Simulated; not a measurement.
# BePd3B, r2SCAN: a self-consistent calculation at fixed positions

Program: an electronic-structure code (development build), plane waves with its own PAW datasets. The cell is a known structure type with other elements put in, at an estimated volume. It was generated, and needn't be a real material.

## Input

Lengths are in Å, energies in eV and positions fractional. Keys for the starting density, mixing and convergence are left out.

```yaml
crystal:
  lattice:
    - [3.74569276, 0.0, 0.0]
    - [0.0, 3.74569276, 0.0]
    - [0.0, 0.0, 3.74569276]
  atoms:
    - { symbol: Be, position: [0.0, 0.0, 0.0] }
    - { symbol: Pd, position: [0.0, 0.5, 0.5] }
    - { symbol: Pd, position: [0.5, 0.0, 0.5] }
    - { symbol: Pd, position: [0.5, 0.5, 0.0] }
    - { symbol: B, position: [0.5, 0.5, 0.5] }
kpoints:
  mp_grid: { grid: [5, 5, 5], shift: [0.0, 0.0, 0.0] }
magnetization:
  spin_polarized: false
scf:
  occupations: { method: fermi_dirac }
  lower_state_search: "off"
hamiltonian:
  pseudopotentials: { kind: paw }
  xc: r2scan
basis:
  ecutwfc: 500
```

## Result

- Free energy: -21204.6147 eV per cell, -4240.9229 eV per atom (its zero depends on the PAW datasets)
- Energy extrapolated to zero smearing: -21204.5880 eV per cell
- Valence electrons: 59
- k-points at the start of the run: 10
- Spin: not polarised

Electrons near each atom are the smooth valence density's integral over a sphere (radii in Å: Be 1.31, Pd 1.40, B 1.15). The spheres may overlap, only waves up to 11 Å⁻¹ are summed, and the values aren't ionic charges.

| Atom | Electrons |
|---|---|
| Be 1 | 1.75 |
| Pd 2 | 18.25 |
| Pd 3 | 18.25 |
| Pd 4 | 18.25 |
| B 5 | 4.94 |

Long-wave Fourier components of the smooth valence density, as its integral over the cell times exp(-iG·r), in electrons:

| h k l | d, Å | Re | Im |
|---|---|---|---|
| 0 0 1 | 3.746 | -14.4 | 0.00 |
| 0 1 0 | 3.746 | -14.4 | 0.00 |
| 1 0 0 | 3.746 | -14.4 | 0.00 |
| 0 1 1 | 2.649 | -9.01 | 0.00 |
| 0 1 -1 | 2.649 | -9.01 | 0.00 |
| 1 0 1 | 2.649 | -9.01 | 0.00 |
| 1 0 -1 | 2.649 | -9.01 | 0.00 |
| 1 1 0 | 2.649 | -9.01 | 0.00 |
| 1 -1 0 | 2.649 | -9.01 | 0.00 |
| 1 1 1 | 2.163 | 24.1 | 0.00 |
| 1 1 -1 | 2.163 | 24.1 | 0.00 |
| 1 -1 1 | 2.163 | 24.1 | 0.00 |
| 1 -1 -1 | 2.163 | 24.1 | 0.00 |
| 0 0 2 | 1.873 | 20.3 | 0.00 |

This state isn't known to be the ground state.
